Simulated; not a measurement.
# ReO6Ba2Ca, a composed functional: a self-consistent calculation at fixed positions

Program: an electronic-structure code (development build), plane waves with its own PAW datasets. The cell matches entry 1529017 of the Crystallography Open Database, at 0.976 times its volume per atom.

## Input

Lengths are in Å, energies in eV and positions fractional. Keys for the starting density, mixing and convergence are left out.

```yaml
crystal:
  lattice:
    - [0.0, 4.15156515, 4.15156515]
    - [4.15156515, 0.0, 4.15156515]
    - [4.15156515, 4.15156515, 0.0]
  atoms:
    - { symbol: Re, position: [0.0, 0.0, 0.0] }
    - { symbol: O, position: [0.767, 0.233, 0.233] }
    - { symbol: O, position: [0.233, 0.767, 0.233] }
    - { symbol: O, position: [0.233, 0.767, 0.767] }
    - { symbol: O, position: [0.767, 0.233, 0.767] }
    - { symbol: O, position: [0.233, 0.233, 0.767] }
    - { symbol: O, position: [0.767, 0.767, 0.233] }
    - { symbol: Ba, position: [0.25, 0.25, 0.25] }
    - { symbol: Ba, position: [0.75, 0.75, 0.75] }
    - { symbol: Ca, position: [0.5, 0.5, 0.5] }
kpoints:
  mp_grid: { grid: [4, 4, 4], shift: [0.0, 0.0, 0.0] }
magnetization:
  spin_polarized: false
scf:
  occupations: { method: fermi_dirac }
  lower_state_search: "off"
hamiltonian:
  pseudopotentials: { kind: paw }
  xc: { exchange: r2scan, correlation: pbesol }
basis:
  ecutwfc: 500
```

## Result

- Free energy: -28099.8700 eV per cell, -2809.9870 eV per atom (its zero depends on the PAW datasets)
- Energy extrapolated to zero smearing: -28099.7965 eV per cell
- Valence electrons: 81
- k-points at the start of the run: 8
- Spin: not polarised

Electrons near each atom are the smooth valence density's integral over a sphere (radii in Å: Re 1.40, O 0.95, Ba 1.40, Ca 1.40). The spheres may overlap, only waves up to 11 Å⁻¹ are summed, and the values aren't ionic charges.

| Atom | Electrons |
|---|---|
| Re 1 | 14.52 |
| O 2 | 5.77 |
| O 3 | 5.77 |
| O 4 | 5.77 |
| O 5 | 5.77 |
| O 6 | 5.77 |
| O 7 | 5.77 |
| Ba 8 | 7.35 |
| Ba 9 | 7.35 |
| Ca 10 | 8.94 |

Long-wave Fourier components of the smooth valence density, as the integral over the cell of the density times exp(-iG·r), in electrons:

| h k l | d, Å | Re | Im |
|---|---|---|---|
| 0 0 1 | 4.794 | 7.11 | 0.00 |
| 0 1 0 | 4.794 | 7.11 | 0.00 |
| 1 0 0 | 4.794 | 7.11 | 0.00 |
| 1 1 1 | 4.794 | 7.11 | 0.00 |
| 0 1 1 | 4.152 | 17.5 | 0.00 |
| 1 0 1 | 4.152 | 17.5 | 0.00 |
| 1 1 0 | 4.152 | 17.5 | 0.00 |
| 0 1 -1 | 2.936 | 11.3 | 0.00 |
| 1 0 -1 | 2.936 | 11.3 | 0.00 |
| 1 1 2 | 2.936 | 11.3 | 0.00 |
| 1 2 1 | 2.936 | 11.3 | 0.00 |
| 1 -1 0 | 2.936 | 11.3 | 0.00 |
| 2 1 1 | 2.936 | 11.3 | 0.00 |
| 0 1 2 | 2.503 | 0.84 | 0.00 |

This state isn't known to be the ground state.
